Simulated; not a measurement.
# Mn2Br6Cs2, a composed functional: a self-consistent calculation at fixed positions

Program: an electronic-structure code (development build), plane waves with its own PAW datasets. The cell matches entry 1532232 of the Crystallography Open Database, at 1.000 times its volume per atom.

## Input

Lengths are in Å, energies in eV and positions fractional. Keys for the starting density, mixing and convergence are left out.

```yaml
crystal:
  lattice:
    - [3.809237, 6.59779, 0.0]
    - [-3.809237, 6.59779, 0.0]
    - [0.0, 0.0, 6.519405]
  atoms:
    - { symbol: Mn, position: [0.0, 0.0, 0.0] }
    - { symbol: Mn, position: [0.0, 0.0, 0.5] }
    - { symbol: Br, position: [0.153, 0.153, 0.25] }
    - { symbol: Br, position: [0.847, 0.306, 0.75] }
    - { symbol: Br, position: [0.694, 0.153, 0.25] }
    - { symbol: Br, position: [0.847, 0.847, 0.75] }
    - { symbol: Br, position: [0.153, 0.694, 0.25] }
    - { symbol: Br, position: [0.306, 0.847, 0.75] }
    - { symbol: Cs, position: [0.3333, 0.3334, 0.75] }
    - { symbol: Cs, position: [0.6666, 0.6667, 0.25] }
kpoints:
  mp_grid: { grid: [3, 3, 3], shift: [0.0, 0.0, 0.5] }
magnetization:
  spin_polarized: false
scf:
  occupations: { method: fermi_dirac }
  lower_state_search: "off"
hamiltonian:
  pseudopotentials: { kind: paw }
  xc: { exchange: { rpw86: 0.19, b88: 0.81 }, correlation: pbe }
basis:
  ecutwfc: 420
```

## Result

- Free energy: -36021.4608 eV per cell, -3602.1461 eV per atom (its zero depends on the PAW datasets)
- Energy extrapolated to zero smearing: -36021.2786 eV per cell
- Valence electrons: 90
- k-points at the start of the run: 8
- Spin: not polarised

Electrons near each atom are the smooth valence density's integral over a sphere (radii in Å: Mn 1.40, Br 1.40, Cs 1.40). The spheres may overlap, only waves up to 11 Å⁻¹ are summed, and the values aren't ionic charges.

| Atom | Electrons |
|---|---|
| Mn 1 | 14.23 |
| Mn 2 | 14.23 |
| Br 3 | 6.10 |
| Br 4 | 6.10 |
| Br 5 | 6.10 |
| Br 6 | 6.10 |
| Br 7 | 6.10 |
| Br 8 | 6.10 |
| Cs 9 | 6.68 |
| Cs 10 | 6.68 |

Long-wave Fourier components of the smooth valence density, as its integral over the cell times exp(-iG·r), in electrons:

| h k l | d, Å | Re | Im |
|---|---|---|---|
| 0 1 0 | 6.598 | 29.9 | 0.00 |
| 1 0 0 | 6.598 | 29.9 | 0.00 |
| 1 1 0 | 6.598 | 29.9 | 0.00 |
| 0 1 1 | 4.637 | 2.55 | 0.00 |
| 0 1 -1 | 4.637 | -2.55 | 0.00 |
| 1 0 1 | 4.637 | 2.55 | 0.00 |
| 1 0 -1 | 4.637 | -2.55 | 0.00 |
| 1 1 1 | 4.637 | -2.55 | 0.00 |
| 1 1 -1 | 4.637 | 2.55 | 0.00 |
| 1 -1 0 | 3.809 | 24.4 | 0.01 |
| 1 2 0 | 3.809 | 24.4 | 0.00 |
| 2 1 0 | 3.809 | 24.4 | 0.00 |
| 0 2 0 | 3.299 | 8.54 | 0.00 |
| 2 0 0 | 3.299 | 8.54 | 0.00 |

This state isn't known to be the ground state.
